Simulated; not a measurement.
# TlLi2F6Ru, r2SCAN: a self-consistent calculation at fixed positions

Program: an electronic-structure code (development build), plane waves with its own PAW datasets. The cell is a known structure type with other elements put in, at an estimated volume. It was generated, and needn't be a real material.

## Input

Lengths are in Å, energies in eV and positions fractional. Keys for the starting density, mixing and convergence are left out.

```yaml
crystal:
  lattice:
    - [0.0, 4.062618, 4.062618]
    - [4.062618, 0.0, 4.062618]
    - [4.062618, 4.062618, 0.0]
  atoms:
    - { symbol: Tl, position: [0.5, 0.5, 0.5] }
    - { symbol: Li, position: [0.25, 0.25, 0.25] }
    - { symbol: Li, position: [0.75, 0.75, 0.75] }
    - { symbol: F, position: [0.782, 0.218, 0.218] }
    - { symbol: F, position: [0.218, 0.782, 0.218] }
    - { symbol: F, position: [0.218, 0.782, 0.782] }
    - { symbol: F, position: [0.782, 0.218, 0.782] }
    - { symbol: F, position: [0.218, 0.218, 0.782] }
    - { symbol: F, position: [0.782, 0.782, 0.218] }
    - { symbol: Ru, position: [0.0, 0.0, 0.0] }
kpoints:
  mp_grid: { grid: [4, 4, 4], shift: [0.0, 0.0, 0.0] }
magnetization:
  spin_polarized: false
scf:
  occupations: { method: fermi_dirac, width: 0.0541 }
  lower_state_search: "off"
hamiltonian:
  pseudopotentials: { kind: paw }
  xc: r2scan
basis:
  ecutwfc: 500
```

## Result

- Free energy: -22615.0161 eV per cell, -2261.5016 eV per atom (its zero depends on the PAW datasets)
- Energy extrapolated to zero smearing: -22614.9655 eV per cell
- Valence electrons: 77
- k-points at the start of the run: 8
- Spin: not polarised

Electrons near each atom are the smooth valence density's integral over a sphere (radii in Å: Tl 1.40, Li 1.40, F 0.96, Ru 1.40). The spheres may overlap, only waves up to 11 Å⁻¹ are summed, and the values aren't ionic charges.

| Atom | Electrons |
|---|---|
| Tl 1 | 11.46 |
| Li 2 | 2.12 |
| Li 3 | 2.12 |
| F 4 | 6.89 |
| F 5 | 6.89 |
| F 6 | 6.89 |
| F 7 | 6.89 |
| F 8 | 6.89 |
| F 9 | 6.89 |
| Ru 10 | 18.20 |

Long-wave Fourier components of the smooth valence density, as its integral over the cell times exp(-iG·r), in electrons:

| h k l | d, Å | Re | Im |
|---|---|---|---|
| 0 0 1 | 4.691 | 10.5 | 0.00 |
| 0 1 0 | 4.691 | 10.5 | 0.00 |
| 1 0 0 | 4.691 | 10.5 | 0.00 |
| 1 1 1 | 4.691 | 10.5 | 0.00 |
| 0 1 1 | 4.063 | 30.2 | 0.00 |
| 1 0 1 | 4.063 | 30.2 | 0.00 |
| 1 1 0 | 4.063 | 30.2 | 0.00 |
| 1 2 1 | 2.873 | 10.3 | 0.00 |
| 2 1 1 | 2.873 | 10.3 | 0.00 |
| 0 1 -1 | 2.873 | 10.3 | 0.00 |
| 1 0 -1 | 2.873 | 10.3 | 0.00 |
| 1 1 2 | 2.873 | 10.3 | 0.00 |
| 1 -1 0 | 2.873 | 10.3 | 0.00 |
| 1 1 -1 | 2.450 | 0.76 | 0.00 |

This state isn't known to be the ground state.
